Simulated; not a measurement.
# V2N6Ca6, BLYP: a self-consistent calculation at fixed positions

Program: an electronic-structure code (development build), plane waves with its own PAW datasets. The cell is strained, with displaced atoms. It was generated, and needn't be a real material.

## Input

Lengths are in Å, energies in eV and positions fractional. Keys for the starting density, mixing and convergence are left out.

```yaml
crystal:
  lattice:
    - [4.348838, 5.272962, -0.000734]
    - [4.335451, -5.261943, 0.014328]
    - [-0.008057, 0.007348, -5.169635]
  atoms:
    - { symbol: V, position: [0.309375, 0.699158, 0.747001] }
    - { symbol: V, position: [0.70322, 0.310306, 0.243091] }
    - { symbol: "N", position: [0.131299, 0.866477, 0.746306] }
    - { symbol: "N", position: [0.875573, 0.119572, 0.243729] }
    - { symbol: "N", position: [0.1908, 0.436162, 0.753492] }
    - { symbol: "N", position: [0.811712, 0.565396, 0.248372] }
    - { symbol: "N", position: [0.431228, 0.183297, 0.251462] }
    - { symbol: "N", position: [0.568555, 0.820885, 0.741111] }
    - { symbol: Ca, position: [0.109467, 0.886135, 0.266729] }
    - { symbol: Ca, position: [0.900033, 0.111734, 0.750264] }
    - { symbol: Ca, position: [0.600694, 0.82774, 0.249398] }
    - { symbol: Ca, position: [0.404148, 0.160911, 0.754052] }
    - { symbol: Ca, position: [0.826547, 0.60178, 0.742228] }
    - { symbol: Ca, position: [0.16611, 0.401217, 0.241814] }
kpoints:
  mp_grid: { grid: [3, 3, 4], shift: [0.5, 0.5, 0.5] }
magnetization:
  spin_polarized: false
scf:
  occupations: { method: fermi_dirac }
  lower_state_search: "off"
hamiltonian:
  pseudopotentials: { kind: paw }
  xc: blyp
basis:
  ecutwfc: 420
```

## Result

- Free energy: -19102.9637 eV per cell, -1364.4974 eV per atom (its zero depends on the PAW datasets)
- Energy extrapolated to zero smearing: -19102.9601 eV per cell
- Valence electrons: 116
- k-points at the start of the run: 18
- Spin: not polarised

Electrons near each atom are the smooth valence density's integral over a sphere (radii in Å: V 1.40, N 1.02, Ca 1.40). The spheres may overlap, only waves up to 11 Å⁻¹ are summed, and the values aren't ionic charges.

| Atom | Electrons |
|---|---|
| V 1 | 13.40 |
| V 2 | 13.20 |
| N 3 | 4.90 |
| N 4 | 4.84 |
| N 5 | 4.82 |
| N 6 | 4.90 |
| N 7 | 4.77 |
| N 8 | 4.85 |
| Ca 9 | 8.54 |
| Ca 10 | 8.52 |
| Ca 11 | 8.53 |
| Ca 12 | 8.52 |
| Ca 13 | 8.52 |
| Ca 14 | 8.52 |

Long-wave Fourier components of the smooth valence density, as its integral over the cell times exp(-iG·r), in electrons:

| h k l | d, Å | Re | Im |
|---|---|---|---|
| 1 0 0 | 6.709 | 1.66 | 0.09 |
| 0 1 0 | 6.693 | 1.65 | 1.02 |
| 1 -1 0 | 5.267 | -10.5 | 0.09 |
| 0 0 1 | 5.170 | -0.37 | 0.04 |
| 1 1 0 | 4.342 | 4.50 | -1.83 |
| 0 1 -1 | 4.100 | 15.4 | -2.96 |
| 1 0 -1 | 4.096 | -17.0 | 1.48 |
| 1 0 1 | 4.094 | 16.2 | -0.61 |
| 0 1 1 | 4.083 | -16.9 | -1.08 |
| 1 -1 1 | 3.695 | -6.99 | 0.65 |
| 1 -1 -1 | 3.684 | 6.41 | 1.24 |
| 2 0 0 | 3.355 | -14.4 | 0.62 |
| 0 2 0 | 3.346 | -14.1 | 0.43 |
| 1 1 -1 | 3.330 | -0.46 | 0.40 |

This state isn't known to be the ground state.
